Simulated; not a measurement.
# PbGeS4Li2, PBE: a self-consistent calculation at fixed positions

Program: an electronic-structure code (development build), plane waves with its own PAW datasets. The cell is disordered. It was generated, and needn't be a real material.

## Input

Lengths are in Å, energies in eV and positions fractional. Keys for the starting density, mixing and convergence are left out.

```yaml
crystal:
  lattice:
    - [5.741175, -0.193063, 0.518447]
    - [-0.463222, 5.414578, 0.106592]
    - [0.458706, 1.343616, 6.082506]
  atoms:
    - { symbol: Pb, position: [0.59751, 0.621593, 0.963395] }
    - { symbol: Ge, position: [0.573458, 0.163331, 0.689387] }
    - { symbol: S, position: [0.096553, 0.057116, 0.655621] }
    - { symbol: S, position: [0.131434, 0.342963, 0.944778] }
    - { symbol: S, position: [0.066185, 0.770993, 0.071319] }
    - { symbol: S, position: [0.859263, 0.056526, 0.323476] }
    - { symbol: Li, position: [0.391058, 0.061594, 0.245732] }
    - { symbol: Li, position: [0.981805, 0.582193, 0.544957] }
kpoints:
  mp_grid: { grid: [3, 4, 3], shift: [0.5, 0.0, 0.5] }
magnetization:
  spin_polarized: false
scf:
  occupations: { method: fermi_dirac, width: 0.0184 }
  lower_state_search: "off"
hamiltonian:
  pseudopotentials: { kind: paw }
  xc: pbe
basis:
  ecutwfc: 420
```

## Result

- Free energy: -20218.4585 eV per cell, -2527.3073 eV per atom (its zero depends on the PAW datasets)
- Energy extrapolated to zero smearing: -20218.4573 eV per cell
- Valence electrons: 58
- k-points at the start of the run: 19
- Spin: not polarised

Electrons near each atom are the smooth valence density's integral over a sphere (radii in Å: Pb 1.40, Ge 1.40, S 1.32, Li 1.40). The spheres may overlap, only waves up to 11 Å⁻¹ are summed, and the values aren't ionic charges.

| Atom | Electrons |
|---|---|
| Pb 1 | 11.87 |
| Ge 2 | 12.48 |
| S 3 | 5.08 |
| S 4 | 5.07 |
| S 5 | 5.08 |
| S 6 | 5.05 |
| Li 7 | 2.42 |
| Li 8 | 2.41 |

Long-wave Fourier components of the smooth valence density, as its integral over the cell times exp(-iG·r), in electrons:

| h k l | d, Å | Re | Im |
|---|---|---|---|
| 0 0 1 | 5.977 | 8.45 | 11.7 |
| 1 0 0 | 5.629 | -5.22 | 6.33 |
| 0 1 0 | 5.228 | 5.05 | -4.90 |
| 1 0 1 | 4.541 | -5.83 | -10.5 |
| 0 1 1 | 4.536 | -3.86 | 11.4 |
| 1 -1 0 | 4.171 | 2.30 | -4.86 |
| 1 0 -1 | 3.763 | -0.57 | 7.93 |
| 1 1 0 | 3.561 | 0.29 | 3.37 |
| 1 1 1 | 3.540 | -3.58 | -11.9 |
| 1 -1 -1 | 3.523 | 6.25 | 7.05 |
| 0 1 -1 | 3.523 | -18.9 | 9.38 |
| 1 -1 1 | 3.326 | 14.5 | 0.04 |
| 0 0 2 | 2.988 | 0.46 | -5.12 |
| 0 1 2 | 2.928 | -18.4 | 6.15 |

This state isn't known to be the ground state.
